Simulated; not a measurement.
# ZnCe, r2SCAN: a self-consistent calculation at fixed positions

Program: an electronic-structure code (development build), plane waves with its own PAW datasets. The cell matches entry 1524573 of the Crystallography Open Database, at 1.002 times its volume per atom.

## Input

Lengths are in Å, energies in eV and positions fractional. Keys for the starting density, mixing and convergence are left out.

```yaml
crystal:
  lattice:
    - [3.699666, 0.0, 0.0]
    - [0.0, 3.699666, 0.0]
    - [0.0, 0.0, 3.699666]
  atoms:
    - { symbol: Zn, position: [0.5, 0.5, 0.5] }
    - { symbol: Ce, position: [0.0, 0.0, 0.0] }
kpoints:
  mp_grid: { grid: [5, 5, 5], shift: [0.5, 0.5, 0.5] }
magnetization:
  spin_polarized: false
scf:
  occupations: { method: fermi_dirac, width: 0.1196 }
  lower_state_search: "off"
hamiltonian:
  pseudopotentials: { kind: paw }
  xc: r2scan
basis:
  ecutwfc: 500
```

## Result

- Free energy: -9915.7637 eV per cell, -4957.8819 eV per atom (its zero depends on the PAW datasets)
- Energy extrapolated to zero smearing: -9915.6317 eV per cell
- Valence electrons: 24
- k-points at the start of the run: 10
- Spin: not polarised

Electrons near each atom are the smooth valence density's integral over a sphere (radii in Å: Zn 1.40, Ce 1.40). The spheres may overlap, only waves up to 11 Å⁻¹ are summed, and the values aren't ionic charges.

| Atom | Electrons |
|---|---|
| Zn 1 | 11.23 |
| Ce 2 | 9.26 |

Long-wave Fourier components of the smooth valence density, as its integral over the cell times exp(-iG·r), in electrons:

| h k l | d, Å | Re | Im |
|---|---|---|---|
| 0 0 1 | 3.700 | -3.32 | 0.00 |
| 0 1 0 | 3.700 | -3.32 | 0.00 |
| 1 0 0 | 3.700 | -3.32 | 0.00 |
| 0 1 1 | 2.616 | 11.2 | 0.00 |
| 0 1 -1 | 2.616 | 11.2 | 0.00 |
| 1 0 1 | 2.616 | 11.2 | 0.00 |
| 1 0 -1 | 2.616 | 11.2 | 0.00 |
| 1 1 0 | 2.616 | 11.2 | 0.00 |
| 1 -1 0 | 2.616 | 11.2 | 0.00 |
| 1 1 1 | 2.136 | -4.59 | 0.00 |
| 1 1 -1 | 2.136 | -4.59 | 0.00 |
| 1 -1 1 | 2.136 | -4.59 | 0.00 |
| 1 -1 -1 | 2.136 | -4.59 | 0.00 |
| 0 0 2 | 1.850 | 6.98 | 0.00 |

This state isn't known to be the ground state.
